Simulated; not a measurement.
# Te2Ta4O6, LDA: a self-consistent calculation at fixed positions

Program: an electronic-structure code (development build), plane waves with its own PAW datasets. The cell is disordered. It was generated, and needn't be a real material.

## Input

Lengths are in Å, energies in eV and positions fractional. Keys for the starting density, mixing and convergence are left out.

```yaml
crystal:
  lattice:
    - [5.427695, 0.056888, -0.168609]
    - [-0.089338, 5.915931, -0.318886]
    - [0.804255, 0.444629, 5.696113]
  atoms:
    - { symbol: Te, position: [0.90756, 0.247802, 0.24911] }
    - { symbol: Te, position: [0.454281, 0.259281, 0.990501] }
    - { symbol: Ta, position: [0.067624, 0.136026, 0.705336] }
    - { symbol: Ta, position: [0.158123, 0.784433, 0.267589] }
    - { symbol: O, position: [0.542681, 0.838684, 0.439276] }
    - { symbol: O, position: [0.2833, 0.314849, 0.354654] }
    - { symbol: Ta, position: [0.691309, 0.827698, 0.024315] }
    - { symbol: Ta, position: [0.276311, 0.648032, 0.754241] }
    - { symbol: O, position: [0.896158, 0.470626, 0.933963] }
    - { symbol: O, position: [0.732003, 0.595428, 0.409787] }
    - { symbol: O, position: [0.532485, 0.137317, 0.407323] }
    - { symbol: O, position: [0.648686, 0.012945, 0.65292] }
kpoints:
  mp_grid: { grid: [4, 3, 3], shift: [0.5, 0.5, 0.5] }
magnetization:
  spin_polarized: false
scf:
  occupations: { method: fermi_dirac }
  lower_state_search: "off"
hamiltonian:
  pseudopotentials: { kind: paw }
  xc: lda
basis:
  ecutwfc: 420
```

## Result

- Free energy: -55694.8777 eV per cell, -4641.2398 eV per atom (its zero depends on the PAW datasets)
- Energy extrapolated to zero smearing: -55694.7185 eV per cell
- Valence electrons: 120
- k-points at the start of the run: 18
- Spin: not polarised

Electrons near each atom are the smooth valence density's integral over a sphere (radii in Å: Te 1.40, Ta 1.40, O 0.95). The spheres may overlap, only waves up to 11 Å⁻¹ are summed, and the values aren't ionic charges.

| Atom | Electrons |
|---|---|
| Te 1 | 14.16 |
| Te 2 | 14.17 |
| Ta 3 | 10.87 |
| Ta 4 | 10.86 |
| O 5 | 5.47 |
| O 6 | 5.53 |
| Ta 7 | 10.91 |
| Ta 8 | 10.89 |
| O 9 | 5.52 |
| O 10 | 5.40 |
| O 11 | 5.51 |
| O 12 | 5.47 |

Long-wave Fourier components of the smooth valence density, as its integral over the cell times exp(-iG·r), in electrons:

| h k l | d, Å | Re | Im |
|---|---|---|---|
| 0 1 0 | 5.924 | 7.10 | -9.72 |
| 0 0 1 | 5.734 | 4.34 | -9.62 |
| 1 0 0 | 5.398 | -3.25 | 0.50 |
| 0 1 1 | 4.166 | -10.3 | -3.08 |
| 1 0 1 | 4.165 | 5.97 | -0.18 |
| 0 1 -1 | 4.075 | -2.39 | -4.67 |
| 1 -1 0 | 4.000 | -5.67 | 9.12 |
| 1 1 0 | 3.979 | -4.85 | 1.42 |
| 1 0 -1 | 3.732 | -8.68 | 6.25 |
| 1 1 1 | 3.426 | -6.89 | 8.81 |
| 1 -1 1 | 3.388 | -2.85 | -2.84 |
| 1 -1 -1 | 3.183 | 9.21 | -11.1 |
| 1 1 -1 | 3.132 | 1.28 | 7.54 |
| 0 2 0 | 2.962 | -26.0 | -3.84 |

This state isn't known to be the ground state.
